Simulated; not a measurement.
# Au4Si2, a composed functional: a self-consistent calculation at fixed positions

Program: an electronic-structure code (development build), plane waves with its own PAW datasets. The cell is a known structure type with other elements put in, then strained and with its atoms displaced. It was generated, and needn't be a real material.

## Input

Lengths are in Å, energies in eV and positions fractional. Keys for the starting density, mixing and convergence are left out.

```yaml
crystal:
  lattice:
    - [5.303889, 0.029069, 0.007952]
    - [0.031767, 5.759387, 0.00281]
    - [0.00527, 0.001704, 3.491691]
  atoms:
    - { symbol: Au, position: [0.246983, 0.337517, 0.047679] }
    - { symbol: Au, position: [0.743308, 0.635324, 0.024532] }
    - { symbol: Au, position: [0.746059, 0.159866, 0.522849] }
    - { symbol: Au, position: [0.28158, 0.858187, 0.49151] }
    - { symbol: Si, position: [0.991296, 0.999832, 0.017064] }
    - { symbol: Si, position: [0.506229, 0.50063, 0.515496] }
kpoints:
  mp_grid: { grid: [4, 3, 5], shift: [0.5, 0.0, 0.0] }
magnetization:
  spin_polarized: false
scf:
  occupations: { method: fermi_dirac }
  lower_state_search: "off"
hamiltonian:
  pseudopotentials: { kind: paw }
  xc: { exchange: { rpw86: 0.26, slater: 0.74 }, correlation: lyp }
basis:
  ecutwfc: 420
```

## Result

- Free energy: -52721.9983 eV per cell, -8786.9997 eV per atom (its zero depends on the PAW datasets)
- Energy extrapolated to zero smearing: -52721.9495 eV per cell
- Valence electrons: 84
- k-points at the start of the run: 30
- Spin: not polarised

Electrons near each atom are the smooth valence density's integral over a sphere (radii in Å: Au 1.40, Si 1.40). The spheres may overlap, only waves up to 11 Å⁻¹ are summed, and the values aren't ionic charges.

| Atom | Electrons |
|---|---|
| Au 1 | 18.01 |
| Au 2 | 18.08 |
| Au 3 | 18.09 |
| Au 4 | 17.98 |
| Si 5 | 4.00 |
| Si 6 | 4.37 |

Long-wave Fourier components of the smooth valence density, as its integral over the cell times exp(-iG·r), in electrons:

| h k l | d, Å | Re | Im |
|---|---|---|---|
| 0 1 0 | 5.759 | -0.29 | -2.73 |
| 1 0 0 | 5.304 | -3.93 | 0.53 |
| 1 1 0 | 3.923 | 2.04 | -5.57 |
| 1 -1 0 | 3.880 | 1.87 | -0.46 |
| 0 0 1 | 3.492 | -0.60 | -4.74 |
| 0 1 1 | 2.987 | -24.4 | 3.09 |
| 0 1 -1 | 2.985 | -25.0 | -3.44 |
| 1 0 1 | 2.920 | 0.26 | 0.16 |
| 1 0 -1 | 2.912 | 7.93 | 0.35 |
| 0 2 0 | 2.880 | -11.8 | -0.33 |
| 2 0 0 | 2.652 | -39.1 | 2.20 |
| 1 1 1 | 2.612 | -31.3 | 4.80 |
| 1 1 -1 | 2.604 | -29.6 | -4.32 |
| 1 -1 1 | 2.598 | 33.0 | -6.00 |

This state isn't known to be the ground state.
